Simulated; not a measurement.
# TmCoAs5, a composed functional: a self-consistent calculation at fixed positions

Program: an electronic-structure code (development build), plane waves with its own PAW datasets. The cell is a known structure type with other elements put in, then strained and with its atoms displaced. It was generated, and needn't be a real material.

## Input

Lengths are in Å, energies in eV and positions fractional. Keys for the starting density, mixing and convergence are left out.

```yaml
crystal:
  lattice:
    - [4.311235, 7.1e-05, -0.000607]
    - [7.1e-05, 4.306818, -0.001611]
    - [-0.000975, -0.002586, 6.91711]
  atoms:
    - { symbol: Tm, position: [0.978187, 0.987377, 0.99592] }
    - { symbol: Co, position: [0.973985, 0.048156, 0.496833] }
    - { symbol: As, position: [0.509147, 0.473225, 0.994047] }
    - { symbol: As, position: [0.47493, 0.001228, 0.28105] }
    - { symbol: As, position: [0.993595, 0.479836, 0.31059] }
    - { symbol: As, position: [0.491582, 0.023943, 0.717159] }
    - { symbol: As, position: [0.012175, 0.490334, 0.681348] }
kpoints:
  mp_grid: { grid: [4, 4, 3], shift: [0.0, 0.5, 0.5] }
magnetization:
  spin_polarized: false
scf:
  occupations: { method: gaussian, width: 0.0245 }
  lower_state_search: "off"
hamiltonian:
  pseudopotentials: { kind: paw }
  xc: { exchange: pbe, correlation: vwn5 }
basis:
  ecutwfc: 420
```

## Result

- Free energy: -42614.3786 eV per cell, -6087.7684 eV per atom (its zero depends on the PAW datasets)
- Energy extrapolated to zero smearing: -42614.3772 eV per cell
- Valence electrons: 115
- k-points at the start of the run: 24
- Spin: not polarised

Electrons near each atom are the smooth valence density's integral over a sphere (radii in Å: Tm 1.40, Co 1.39, As 1.40). The spheres may overlap, only waves up to 11 Å⁻¹ are summed, and the values aren't ionic charges.

| Atom | Electrons |
|---|---|
| Tm 1 | 21.06 |
| Co 2 | 16.93 |
| As 3 | 14.02 |
| As 4 | 14.01 |
| As 5 | 14.13 |
| As 6 | 14.05 |
| As 7 | 14.12 |

Long-wave Fourier components of the smooth valence density, as its integral over the cell times exp(-iG·r), in electrons:

| h k l | d, Å | Re | Im |
|---|---|---|---|
| 0 0 1 | 6.917 | 2.49 | 0.43 |
| 1 0 0 | 4.311 | 20.9 | 2.66 |
| 0 1 0 | 4.307 | 20.6 | -9.08 |
| 1 0 -1 | 3.659 | -12.0 | 2.04 |
| 1 0 1 | 3.658 | -12.0 | 0.86 |
| 0 1 -1 | 3.657 | -3.31 | 5.02 |
| 0 1 1 | 3.655 | -1.68 | 4.59 |
| 0 0 2 | 3.459 | 6.28 | 1.25 |
| 1 1 0 | 3.047 | -2.03 | 0.69 |
| 1 -1 0 | 3.047 | -2.98 | 3.00 |
| 1 1 -1 | 2.789 | 27.6 | 6.12 |
| 1 -1 1 | 2.789 | 24.9 | -6.07 |
| 1 -1 -1 | 2.788 | 24.7 | -7.76 |
| 1 1 1 | 2.788 | 19.4 | 7.16 |

This state isn't known to be the ground state.
